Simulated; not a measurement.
# HfNi, r2SCAN: a self-consistent calculation at fixed positions

Program: an electronic-structure code (development build), plane waves with its own PAW datasets. The cell is a known structure type with other elements put in, then strained and with its atoms displaced. It was generated, and needn't be a real material.

## Input

Lengths are in Å, energies in eV and positions fractional. Keys for the starting density, mixing and convergence are left out.

```yaml
crystal:
  lattice:
    - [3.135965, -0.008708, -0.009198]
    - [-0.008708, 3.249429, 0.048692]
    - [-0.009198, 0.048692, 3.113767]
  atoms:
    - { symbol: Hf, position: [0.527445, 0.516327, 0.496477] }
    - { symbol: Ni, position: [0.998183, 0.994706, 0.044016] }
kpoints:
  mp_grid: { grid: [6, 6, 6], shift: [0.0, 0.5, 0.0] }
magnetization:
  spin_polarized: false
scf:
  occupations: { method: fermi_dirac }
  lower_state_search: "off"
hamiltonian:
  pseudopotentials: { kind: paw }
  xc: r2scan
basis:
  ecutwfc: 500
```

## Result

- Free energy: -21579.0559 eV per cell, -10789.5280 eV per atom (its zero depends on the PAW datasets)
- Energy extrapolated to zero smearing: -21579.0212 eV per cell
- Valence electrons: 44
- k-points at the start of the run: 108
- Spin: not polarised

Electrons near each atom are the smooth valence density's integral over a sphere (radii in Å: Hf 1.40, Ni 1.38). The spheres may overlap, only waves up to 11 Å⁻¹ are summed, and the values aren't ionic charges.

| Atom | Electrons |
|---|---|
| Hf 1 | 24.06 |
| Ni 2 | 17.93 |

Long-wave Fourier components of the smooth valence density, as its integral over the cell times exp(-iG·r), in electrons:

| h k l | d, Å | Re | Im |
|---|---|---|---|
| 0 1 0 | 3.248 | -4.00 | 2.36 |
| 1 0 0 | 3.136 | -3.64 | 3.25 |
| 0 0 1 | 3.113 | -4.40 | -4.23 |
| 0 1 1 | 2.283 | 25.1 | -3.91 |
| 1 -1 0 | 2.262 | 25.3 | -1.22 |
| 1 1 0 | 2.250 | 24.7 | -3.21 |
| 1 0 -1 | 2.216 | 24.1 | 0.62 |
| 0 1 -1 | 2.214 | 24.2 | 1.78 |
| 1 0 1 | 2.203 | 24.2 | -4.98 |
| 1 -1 -1 | 1.853 | -1.65 | 3.46 |
| 1 1 1 | 1.839 | -1.25 | 0.53 |
| 1 1 -1 | 1.809 | -1.28 | 6.14 |
| 1 -1 1 | 1.808 | -1.66 | -2.28 |
| 0 2 0 | 1.624 | 17.4 | -1.27 |

This state isn't known to be the ground state.
